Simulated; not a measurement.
# Cu2ZnSnS4, r2SCAN: a self-consistent calculation at fixed positions

Program: an electronic-structure code (development build), plane waves with its own PAW datasets. The cell matches entry 4328658 of the Crystallography Open Database, at 1.000 times its volume per atom.

## Input

Lengths are in Å, energies in eV and positions fractional. Keys for the starting density, mixing and convergence are left out.

```yaml
crystal:
  lattice:
    - [0.0, 5.433213, 0.0]
    - [5.433213, 0.0, 0.0]
    - [2.716607, 2.716607, -5.423815]
  atoms:
    - { symbol: Cu, position: [0.0, 0.0, 0.0] }
    - { symbol: Cu, position: [0.75, 0.25, 0.5] }
    - { symbol: Zn, position: [0.25, 0.75, 0.5] }
    - { symbol: Sn, position: [0.5, 0.5, 0.0] }
    - { symbol: S, position: [0.37161, 0.88441, 0.74358] }
    - { symbol: S, position: [0.11559, 0.11519, 0.25642] }
    - { symbol: S, position: [0.88481, 0.37201, 0.74358] }
    - { symbol: S, position: [0.62799, 0.62839, 0.25642] }
kpoints:
  mp_grid: { grid: [4, 4, 4], shift: [0.0, 0.0, 0.0] }
magnetization:
  spin_polarized: false
scf:
  occupations: { method: fermi_dirac }
  lower_state_search: "off"
hamiltonian:
  pseudopotentials: { kind: paw }
  xc: r2scan
basis:
  ecutwfc: 500
```

## Result

- Free energy: -26254.5985 eV per cell, -3281.8248 eV per atom (its zero depends on the PAW datasets)
- Energy extrapolated to zero smearing: -26254.5970 eV per cell
- Valence electrons: 88
- k-points at the start of the run: 14
- Spin: not polarised

Electrons near each atom are the smooth valence density's integral over a sphere (radii in Å: Cu 1.40, Zn 1.40, Sn 1.40, S 1.32). The spheres may overlap, only waves up to 11 Å⁻¹ are summed, and the values aren't ionic charges.

| Atom | Electrons |
|---|---|
| Cu 1 | 18.65 |
| Cu 2 | 18.68 |
| Zn 3 | 11.48 |
| Sn 4 | 12.36 |
| S 5 | 5.47 |
| S 6 | 5.47 |
| S 7 | 5.47 |
| S 8 | 5.47 |

Long-wave Fourier components of the smooth valence density, as its integral over the cell times exp(-iG·r), in electrons:

| h k l | d, Å | Re | Im |
|---|---|---|---|
| 0 0 1 | 5.424 | 0.13 | 0.00 |
| 0 1 0 | 4.858 | 6.61 | -6.78 |
| 0 1 1 | 4.858 | 6.61 | 6.78 |
| 1 0 0 | 4.858 | 6.61 | 6.78 |
| 1 0 1 | 4.858 | 6.61 | -6.78 |
| 1 1 1 | 3.842 | 0.17 | 0.00 |
| 1 -1 0 | 3.842 | 0.17 | 0.00 |
| 1 1 0 | 3.135 | 46.7 | -11.3 |
| 1 1 2 | 3.135 | 46.7 | 11.3 |
| 1 -1 -1 | 3.135 | 46.7 | 11.3 |
| 1 -1 1 | 3.135 | 46.7 | -11.3 |
| 0 1 2 | 3.010 | 6.29 | -6.23 |
| 0 1 -1 | 3.010 | 6.29 | 6.23 |
| 1 0 2 | 3.010 | 6.29 | 6.23 |

This state isn't known to be the ground state.
